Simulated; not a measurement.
# Ga2F6, a composed functional +U: a self-consistent calculation at fixed positions

Program: an electronic-structure code (development build), plane waves with its own PAW datasets. The cell is a known structure type with other elements put in, at an estimated volume. It was generated, and needn't be a real material.

## Input

Lengths are in Å, energies in eV and positions fractional. Keys for the starting density, mixing and convergence are left out.

```yaml
crystal:
  lattice:
    - [5.140904, 0.0, 0.0]
    - [-2.570452, 4.452156, 0.0]
    - [-2.570452, 1.484052, 4.553866]
  atoms:
    - { symbol: Ga, position: [0.0, 0.0, 0.0] }
    - { symbol: Ga, position: [0.5, 0.5, 0.5] }
    - { symbol: F, position: [0.8584, 0.75, 0.75] }
    - { symbol: F, position: [0.25, 0.3584, 0.75] }
    - { symbol: F, position: [0.6416, 0.1416, 0.75] }
    - { symbol: F, position: [0.1416, 0.25, 0.25] }
    - { symbol: F, position: [0.75, 0.6416, 0.25] }
    - { symbol: F, position: [0.3584, 0.8584, 0.25] }
kpoints:
  mp_grid: { grid: [4, 4, 4], shift: [0.0, 0.0, 0.0] }
magnetization:
  spin_polarized: false
scf:
  occupations: { method: fermi_dirac }
  lower_state_search: "off"
hamiltonian:
  pseudopotentials: { kind: paw }
  xc:
    exchange: { pbe: { weight: 1.0, kappa: 1.073, mu: 0.1145 } }
    correlation: pbesol
  hubbard:
    projectors: all-electron-ortho-atomic
    sites: [{ species: Ga, l: d, u_eff: 9.8 }]
basis:
  ecutwfc: 420
```

## Result

- Free energy: -12282.0498 eV per cell, -1535.2562 eV per atom (its zero depends on the PAW datasets)
- Energy extrapolated to zero smearing: -12282.0498 eV per cell
- Valence electrons: 68
- k-points at the start of the run: 13
- Spin: not polarised

Electrons near each atom are the smooth valence density's integral over a sphere (radii in Å: Ga 1.40, F 0.96). The spheres may overlap, only waves up to 11 Å⁻¹ are summed, and the values aren't ionic charges.

| Atom | Electrons |
|---|---|
| Ga 1 | 12.63 |
| Ga 2 | 12.63 |
| F 3 | 6.71 |
| F 4 | 6.71 |
| F 5 | 6.71 |
| F 6 | 6.71 |
| F 7 | 6.71 |
| F 8 | 6.71 |

Eigenvalues of the Hubbard occupation matrices (for one spin):

- Ga 1 3d: 1.00 1.00 1.00 1.00 1.00
- Ga 2 3d: 1.00 1.00 1.00 1.00 1.00

Long-wave Fourier components of the smooth valence density, as its integral over the cell times exp(-iG·r), in electrons:

| h k l | d, Å | Re | Im |
|---|---|---|---|
| 0 1 1 | 3.730 | 26.1 | 0.00 |
| 1 0 -1 | 3.730 | 26.1 | 0.00 |
| 1 -1 0 | 3.730 | 26.1 | 0.00 |
| 1 -1 -2 | 2.710 | 11.1 | 0.00 |
| 0 1 -1 | 2.710 | 11.1 | 0.00 |
| 1 0 1 | 2.710 | 11.1 | 0.00 |
| 1 1 0 | 2.571 | 3.08 | 0.00 |
| 1 -2 -1 | 2.571 | 3.08 | 0.00 |
| 2 -1 -1 | 2.571 | 3.08 | 0.00 |
| 0 0 2 | 2.277 | -11.8 | 0.00 |
| 1 1 1 | 2.239 | -19.9 | 0.00 |
| 1 1 -1 | 2.239 | 19.9 | 0.00 |
| 1 -2 -2 | 2.239 | 19.9 | 0.00 |
| 1 -2 0 | 2.239 | -19.9 | 0.00 |

This state isn't known to be the ground state.
